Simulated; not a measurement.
# Al2W2O8, PBE: a self-consistent calculation at fixed positions

Program: an electronic-structure code (development build), plane waves with its own PAW datasets. The cell is strained, with displaced atoms. It was generated, and needn't be a real material.

## Input

Lengths are in Å, energies in eV and positions fractional. Keys for the starting density, mixing and convergence are left out.

```yaml
crystal:
  lattice:
    - [4.534139, 2.916607, 0.047052]
    - [4.415033, -2.727269, 0.062745]
    - [0.124119, 0.016269, -4.408537]
  atoms:
    - { symbol: Al, position: [0.270031, 0.250054, 0.505308] }
    - { symbol: Al, position: [0.747166, 0.746151, 0.496986] }
    - { symbol: W, position: [0.772551, 0.225079, 0.000634] }
    - { symbol: W, position: [0.215741, 0.77538, 0.005186] }
    - { symbol: O, position: [0.393863, 0.901246, 0.688789] }
    - { symbol: O, position: [0.095772, 0.598659, 0.311557] }
    - { symbol: O, position: [0.597411, 0.096998, 0.304412] }
    - { symbol: O, position: [0.896917, 0.414618, 0.696832] }
    - { symbol: O, position: [0.120179, 0.117333, 0.208053] }
    - { symbol: O, position: [0.8794, 0.890505, 0.760553] }
    - { symbol: O, position: [0.395698, 0.407505, 0.804035] }
    - { symbol: O, position: [0.60521, 0.590764, 0.196683] }
kpoints:
  mp_grid: { grid: [4, 4, 4], shift: [0.0, 0.0, 0.0] }
magnetization:
  spin_polarized: false
scf:
  occupations: { method: fermi_dirac }
  lower_state_search: "off"
hamiltonian:
  pseudopotentials: { kind: paw }
  xc: pbe
basis:
  ecutwfc: 420
```

## Result

- Free energy: -26392.1893 eV per cell, -2199.3491 eV per atom (its zero depends on the PAW datasets)
- Energy extrapolated to zero smearing: -26392.1872 eV per cell
- Valence electrons: 82
- k-points at the start of the run: 36
- Spin: not polarised

Electrons near each atom are the smooth valence density's integral over a sphere (radii in Å: Al 1.40, W 1.40, O 0.95). The spheres may overlap, only waves up to 11 Å⁻¹ are summed, and the values aren't ionic charges.

| Atom | Electrons |
|---|---|
| Al 1 | 4.43 |
| Al 2 | 4.80 |
| W 3 | 13.64 |
| W 4 | 13.63 |
| O 5 | 5.89 |
| O 6 | 5.92 |
| O 7 | 5.94 |
| O 8 | 5.89 |
| O 9 | 5.95 |
| O 10 | 5.95 |
| O 11 | 5.89 |
| O 12 | 5.87 |

Long-wave Fourier components of the smooth valence density, as its integral over the cell times exp(-iG·r), in electrons:

| h k l | d, Å | Re | Im |
|---|---|---|---|
| 1 0 0 | 4.864 | 2.87 | 0.17 |
| 0 1 0 | 4.682 | 2.06 | 0.18 |
| 1 1 0 | 4.471 | 14.7 | 0.73 |
| 0 0 1 | 4.410 | 14.9 | -0.11 |
| 1 0 1 | 3.290 | 0.65 | -0.09 |
| 1 0 -1 | 3.244 | 2.54 | -0.45 |
| 0 1 1 | 3.215 | -0.11 | -1.15 |
| 0 1 -1 | 3.206 | 2.29 | -0.90 |
| 1 1 1 | 3.165 | 18.7 | -0.39 |
| 1 1 -1 | 3.115 | 20.3 | -0.40 |
| 1 -1 0 | 2.820 | -11.9 | -1.16 |
| 2 1 0 | 2.683 | -0.26 | 0.15 |
| 1 2 0 | 2.591 | -0.25 | 0.52 |
| 2 0 0 | 2.432 | -3.45 | -0.46 |

This state isn't known to be the ground state.
